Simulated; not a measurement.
# InTl, r2SCAN: a self-consistent calculation at fixed positions

Program: an electronic-structure code (development build), plane waves with its own PAW datasets. The cell is a known structure type with other elements put in, at an estimated volume. It was generated, and needn't be a real material.

## Input

Lengths are in Å, energies in eV and positions fractional. Keys for the starting density, mixing and convergence are left out.

```yaml
crystal:
  lattice:
    - [0.0, 3.054613, 3.054613]
    - [3.054613, 0.0, 3.054613]
    - [3.054613, 3.054613, 0.0]
  atoms:
    - { symbol: In, position: [0.0, 0.0, 0.0] }
    - { symbol: Tl, position: [0.5, 0.5, 0.5] }
kpoints:
  mp_grid: { grid: [5, 5, 5], shift: [0.0, 0.0, 0.0] }
magnetization:
  spin_polarized: false
scf:
  occupations: { method: fermi_dirac }
  lower_state_search: "off"
hamiltonian:
  pseudopotentials: { kind: paw }
  xc: r2scan
basis:
  ecutwfc: 500
```

## Result

- Free energy: -17070.2403 eV per cell, -8535.1202 eV per atom (its zero depends on the PAW datasets)
- Energy extrapolated to zero smearing: -17070.2349 eV per cell
- Valence electrons: 26
- k-points at the start of the run: 10
- Spin: not polarised

Electrons near each atom are the smooth valence density's integral over a sphere (radii in Å: In 1.40, Tl 1.40). The spheres may overlap, only waves up to 11 Å⁻¹ are summed, and the values aren't ionic charges.

| Atom | Electrons |
|---|---|
| In 1 | 11.41 |
| Tl 2 | 11.34 |

Long-wave Fourier components of the smooth valence density, as its integral over the cell times exp(-iG·r), in electrons:

| h k l | d, Å | Re | Im |
|---|---|---|---|
| 0 0 1 | 3.527 | 0.49 | 0.00 |
| 0 1 0 | 3.527 | 0.49 | 0.00 |
| 1 0 0 | 3.527 | 0.49 | 0.00 |
| 1 1 1 | 3.527 | 0.49 | 0.00 |
| 0 1 1 | 3.055 | 14.7 | 0.00 |
| 1 0 1 | 3.055 | 14.7 | 0.00 |
| 1 1 0 | 3.055 | 14.7 | 0.00 |
| 0 1 -1 | 2.160 | 9.65 | 0.00 |
| 1 0 -1 | 2.160 | 9.65 | 0.00 |
| 1 1 2 | 2.160 | 9.65 | 0.00 |
| 1 2 1 | 2.160 | 9.65 | 0.00 |
| 1 -1 0 | 2.160 | 9.65 | 0.00 |
| 2 1 1 | 2.160 | 9.65 | 0.00 |
| 0 1 2 | 1.842 | 0.98 | 0.00 |

This state isn't known to be the ground state.
